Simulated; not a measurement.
# Hg2Fe4O8, r2SCAN: a self-consistent calculation at fixed positions

Program: an electronic-structure code (development build), plane waves with its own PAW datasets. The cell is a known structure type with other elements put in, at an estimated volume. It was generated, and needn't be a real material.

## Input

Lengths are in Å, energies in eV and positions fractional. Keys for the starting density, mixing and convergence are left out.

```yaml
crystal:
  lattice:
    - [0.0, 4.36366734, 4.36366734]
    - [4.36366734, 0.0, 4.36366734]
    - [4.36366734, 4.36366734, 0.0]
  atoms:
    - { symbol: Hg, position: [0.375, 0.375, 0.375] }
    - { symbol: Hg, position: [0.625, 0.625, 0.625] }
    - { symbol: Fe, position: [0.0, 0.0, 0.0] }
    - { symbol: Fe, position: [0.5, 0.0, 0.0] }
    - { symbol: Fe, position: [0.0, 0.0, 0.5] }
    - { symbol: Fe, position: [0.0, 0.5, 0.0] }
    - { symbol: O, position: [0.22968, 0.22968, 0.22968] }
    - { symbol: O, position: [0.18904, 0.77032, 0.77032] }
    - { symbol: O, position: [0.22968, 0.22968, 0.81096] }
    - { symbol: O, position: [0.77032, 0.18904, 0.77032] }
    - { symbol: O, position: [0.81096, 0.22968, 0.22968] }
    - { symbol: O, position: [0.77032, 0.77032, 0.77032] }
    - { symbol: O, position: [0.22968, 0.81096, 0.22968] }
    - { symbol: O, position: [0.77032, 0.77032, 0.18904] }
kpoints:
  mp_grid: { grid: [4, 4, 4], shift: [0.0, 0.0, 0.0] }
magnetization:
  spin_polarized: false
scf:
  occupations: { method: tetrahedron }
  lower_state_search: "off"
hamiltonian:
  pseudopotentials: { kind: paw }
  xc: r2scan
basis:
  ecutwfc: 500
```

## Result

- Free energy: -50138.3190 eV per cell, -3581.3085 eV per atom (its zero depends on the PAW datasets)
- Valence electrons: 152
- k-points at the start of the run: 8
- Spin: not polarised

Electrons near each atom are the smooth valence density's integral over a sphere (radii in Å: Hg 1.40, Fe 1.40, O 0.95). The spheres may overlap, only waves up to 11 Å⁻¹ are summed, and the values aren't ionic charges.

| Atom | Electrons |
|---|---|
| Hg 1 | 18.59 |
| Hg 2 | 18.59 |
| Fe 3 | 16.03 |
| Fe 4 | 16.03 |
| Fe 5 | 16.03 |
| Fe 6 | 16.03 |
| O 7 | 5.65 |
| O 8 | 5.65 |
| O 9 | 5.65 |
| O 10 | 5.65 |
| O 11 | 5.65 |
| O 12 | 5.65 |
| O 13 | 5.65 |
| O 14 | 5.65 |

Long-wave Fourier components of the smooth valence density, as its integral over the cell times exp(-iG·r), in electrons:

| h k l | d, Å | Re | Im |
|---|---|---|---|
| 0 0 1 | 5.039 | 12.5 | 0.00 |
| 0 1 0 | 5.039 | 12.5 | 0.00 |
| 1 0 0 | 5.039 | 12.5 | 0.00 |
| 1 1 1 | 5.039 | -12.5 | 0.00 |
| 0 1 -1 | 3.086 | 27.8 | 0.00 |
| 1 0 -1 | 3.086 | 27.8 | 0.00 |
| 1 1 2 | 3.086 | -27.8 | 0.00 |
| 1 2 1 | 3.086 | -27.8 | 0.00 |
| 1 -1 0 | 3.086 | 27.8 | 0.00 |
| 2 1 1 | 3.086 | -27.8 | 0.00 |
| 0 1 2 | 2.631 | 34.4 | 0.00 |
| 0 2 1 | 2.631 | 34.4 | 0.00 |
| 1 0 2 | 2.631 | 34.4 | 0.00 |
| 1 1 -1 | 2.631 | -34.4 | 0.00 |

This state isn't known to be the ground state.
